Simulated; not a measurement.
# Mn2As2Li2Sb, r2SCAN with spin-orbit coupling: a self-consistent calculation at fixed positions

Program: an electronic-structure code (development build), plane waves with its own PAW datasets. The cell is a crystal's, with a point defect. It was generated, and needn't be a real material.

## Input

Lengths are in Å, energies in eV and positions fractional. Keys for the starting density, mixing and convergence are left out.

```yaml
crystal:
  lattice:
    - [4.597546, 0.001732, -0.033397]
    - [0.001732, 4.628443, -0.00675]
    - [-0.048407, -0.009783, 6.595676]
  atoms:
    - { symbol: Mn, position: [0.991507, 0.011976, 0.005473] }
    - { symbol: Mn, position: [0.485561, 0.49707, 0.979322] }
    - { symbol: As, position: [0.042473, 0.493997, 0.784138] }
    - { symbol: As, position: [0.447226, 0.990874, 0.251877] }
    - { symbol: Li, position: [0.99113, 0.974852, 0.491342] }
    - { symbol: Li, position: [0.487991, 0.507067, 0.494926] }
    - { symbol: Sb, position: [0.051985, 0.494946, 0.19406] }
kpoints:
  mp_grid: { grid: [4, 4, 3], shift: [0.0, 0.0, 0.5] }
magnetization:
  noncollinear: true
  spin_orbit: true
scf:
  occupations: { method: fermi_dirac, width: 0.0276 }
hamiltonian:
  pseudopotentials: { kind: paw_fr }
  xc: r2scan
basis:
  ecutwfc: 500
```

## Result

- Free energy: -24424.3748 eV per cell, -3489.1964 eV per atom (its zero depends on the PAW datasets)
- Energy extrapolated to zero smearing: -24424.3656 eV per cell
- Valence electrons: 81
- k-points at the start of the run: 26
- Spin: spinor wavefunctions, with every site's spin moment under 0.01 μB

Electrons near each atom are the smooth valence density's integral over a sphere (radii in Å: Mn 1.40, As 1.40, Li 1.40, Sb 1.40). The spheres may overlap, only waves up to 11 Å⁻¹ are summed, and the values aren't ionic charges.

| Atom | Electrons |
|---|---|
| Mn 1 | 14.28 |
| Mn 2 | 14.34 |
| As 3 | 14.10 |
| As 4 | 13.97 |
| Li 5 | 2.50 |
| Li 6 | 2.53 |
| Sb 7 | 13.34 |

Long-wave Fourier components of the smooth valence density, as its integral over the cell times exp(-iG·r), in electrons:

| h k l | d, Å | Re | Im |
|---|---|---|---|
| 0 0 1 | 6.595 | 29.6 | -11.6 |
| 0 1 0 | 4.628 | -11.8 | -0.86 |
| 1 0 0 | 4.597 | 11.3 | -11.7 |
| 1 0 -1 | 3.797 | 9.76 | -12.5 |
| 0 1 -1 | 3.794 | -6.85 | 13.0 |
| 0 1 1 | 3.783 | -5.25 | -16.5 |
| 1 0 1 | 3.746 | 2.22 | 8.17 |
| 0 0 2 | 3.298 | -2.44 | 0.90 |
| 1 1 0 | 3.263 | -3.73 | 2.58 |
| 1 -1 0 | 3.260 | -3.75 | 5.91 |
| 1 1 -1 | 2.939 | 15.8 | -6.45 |
| 1 -1 -1 | 2.933 | 14.9 | -4.91 |
| 1 -1 1 | 2.913 | 9.34 | 12.4 |
| 1 1 1 | 2.910 | 8.34 | 10.1 |

A later search on this cell and these settings reached a state 591 meV per atom lower, so the state above isn't the ground state.
